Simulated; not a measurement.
# K4Cs4, PBE: a self-consistent calculation at fixed positions

Program: an electronic-structure code (development build), plane waves with its own PAW datasets. The cell is a known structure type with other elements put in, at an estimated volume. It was generated, and needn't be a real material.

## Input

Lengths are in Å, energies in eV and positions fractional. Keys for the starting density, mixing and convergence are left out.

```yaml
crystal:
  lattice:
    - [6.661468, 0.0, 0.0]
    - [0.0, 6.661468, 0.0]
    - [0.0, 0.0, 6.661468]
  atoms:
    - { symbol: K, position: [0.84, 0.84, 0.84] }
    - { symbol: K, position: [0.66, 0.16, 0.34] }
    - { symbol: K, position: [0.34, 0.66, 0.16] }
    - { symbol: K, position: [0.16, 0.34, 0.66] }
    - { symbol: Cs, position: [0.14, 0.14, 0.14] }
    - { symbol: Cs, position: [0.36, 0.86, 0.64] }
    - { symbol: Cs, position: [0.64, 0.36, 0.86] }
    - { symbol: Cs, position: [0.86, 0.64, 0.36] }
kpoints:
  mp_grid: { grid: [3, 3, 3], shift: [0.5, 0.5, 0.5] }
magnetization:
  spin_polarized: false
scf:
  occupations: { method: fermi_dirac }
  lower_state_search: "off"
hamiltonian:
  pseudopotentials: { kind: paw }
  xc: pbe
basis:
  ecutwfc: 420
```

## Result

- Free energy: -28826.4069 eV per cell, -3603.3009 eV per atom (its zero depends on the PAW datasets)
- Energy extrapolated to zero smearing: -28826.3186 eV per cell
- Valence electrons: 72
- k-points at the start of the run: 4
- Spin: not polarised

Electrons near each atom are the smooth valence density's integral over a sphere (radii in Å: K 1.40, Cs 1.40). The spheres may overlap, only waves up to 11 Å⁻¹ are summed, and the values aren't ionic charges.

| Atom | Electrons |
|---|---|
| K 1 | 7.93 |
| K 2 | 7.93 |
| K 3 | 7.93 |
| K 4 | 7.93 |
| Cs 5 | 6.74 |
| Cs 6 | 6.74 |
| Cs 7 | 6.74 |
| Cs 8 | 6.74 |

Long-wave Fourier components of the smooth valence density, as its integral over the cell times exp(-iG·r), in electrons:

| h k l | d, Å | Re | Im |
|---|---|---|---|
| 0 1 1 | 4.710 | 0.00 | 1.64 |
| 0 1 -1 | 4.710 | 0.00 | 1.64 |
| 1 0 1 | 4.710 | 0.00 | 1.64 |
| 1 0 -1 | 4.710 | 0.00 | -1.64 |
| 1 1 0 | 4.710 | 0.00 | 1.64 |
| 1 -1 0 | 4.710 | 0.00 | 1.64 |
| 1 1 1 | 3.846 | 7.91 | -6.47 |
| 1 1 -1 | 3.846 | 7.91 | 6.47 |
| 1 -1 1 | 3.846 | 7.91 | 6.47 |
| 1 -1 -1 | 3.846 | 7.91 | -6.47 |
| 0 0 2 | 3.331 | -11.7 | 0.00 |
| 0 2 0 | 3.331 | -11.7 | 0.00 |
| 2 0 0 | 3.331 | -11.7 | 0.00 |
| 0 1 2 | 2.979 | 0.00 | 2.20 |

This state isn't known to be the ground state.
